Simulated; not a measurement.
# In, PBE with spin-orbit coupling: a self-consistent calculation at fixed positions

Program: an electronic-structure code (development build), plane waves with its own PAW datasets. The cell matches entry 9017524 of the Crystallography Open Database, at 0.963 times its volume per atom.

## Input

Lengths are in Å, energies in eV and positions fractional. Keys for the starting density, mixing and convergence are left out.

```yaml
crystal:
  lattice:
    - [-1.6059359, 1.6059359, 2.44203578]
    - [1.6059359, -1.6059359, 2.44203578]
    - [1.6059359, 1.6059359, -2.44203578]
  atoms:
    - { symbol: In, position: [0.0, 0.0, 0.0] }
kpoints:
  mp_grid: { grid: [7, 7, 8], shift: [0.0, 0.0, 0.0] }
magnetization:
  noncollinear: true
  spin_orbit: true
scf:
  occupations: { method: fermi_dirac }
hamiltonian:
  pseudopotentials: { kind: paw_fr }
  xc: pbe
basis:
  ecutwfc: 420
```

## Result

- Free energy: -5599.7636 eV per cell, -5599.7636 eV per atom (its zero depends on the PAW datasets)
- Energy extrapolated to zero smearing: -5599.7579 eV per cell
- Valence electrons: 13
- k-points at the start of the run: 116
- Spin: spinor wavefunctions, with every site's spin moment under 0.01 μB

Electrons near each atom are the smooth valence density's integral over a sphere (radii in Å: In 1.40). The spheres may overlap, only waves up to 11 Å⁻¹ are summed, and the values aren't ionic charges.

| Atom | Electrons |
|---|---|
| In 1 | 11.41 |

Long-wave Fourier components of the smooth valence density, as its integral over the cell times exp(-iG·r), in electrons:

| h k l | d, Å | Re | Im |
|---|---|---|---|
| 0 1 0 | 2.684 | 6.77 | 0.00 |
| 0 1 -1 | 2.684 | 6.77 | 0.00 |
| 1 0 0 | 2.684 | 6.77 | 0.00 |
| 1 0 -1 | 2.684 | 6.77 | 0.00 |
| 1 1 -1 | 2.442 | 6.12 | 0.00 |
| 0 0 1 | 2.271 | 5.61 | 0.00 |
| 1 -1 0 | 2.271 | 5.60 | 0.00 |
| 0 2 -1 | 1.663 | 3.51 | 0.00 |
| 1 1 0 | 1.663 | 3.51 | 0.00 |
| 1 1 -2 | 1.663 | 3.51 | 0.00 |
| 2 0 -1 | 1.663 | 3.51 | 0.00 |
| 1 -1 1 | 1.606 | 3.28 | 0.00 |
| 1 -1 -1 | 1.606 | 3.28 | 0.00 |
| 1 2 -2 | 1.452 | 2.63 | 0.00 |

This state isn't known to be the ground state.
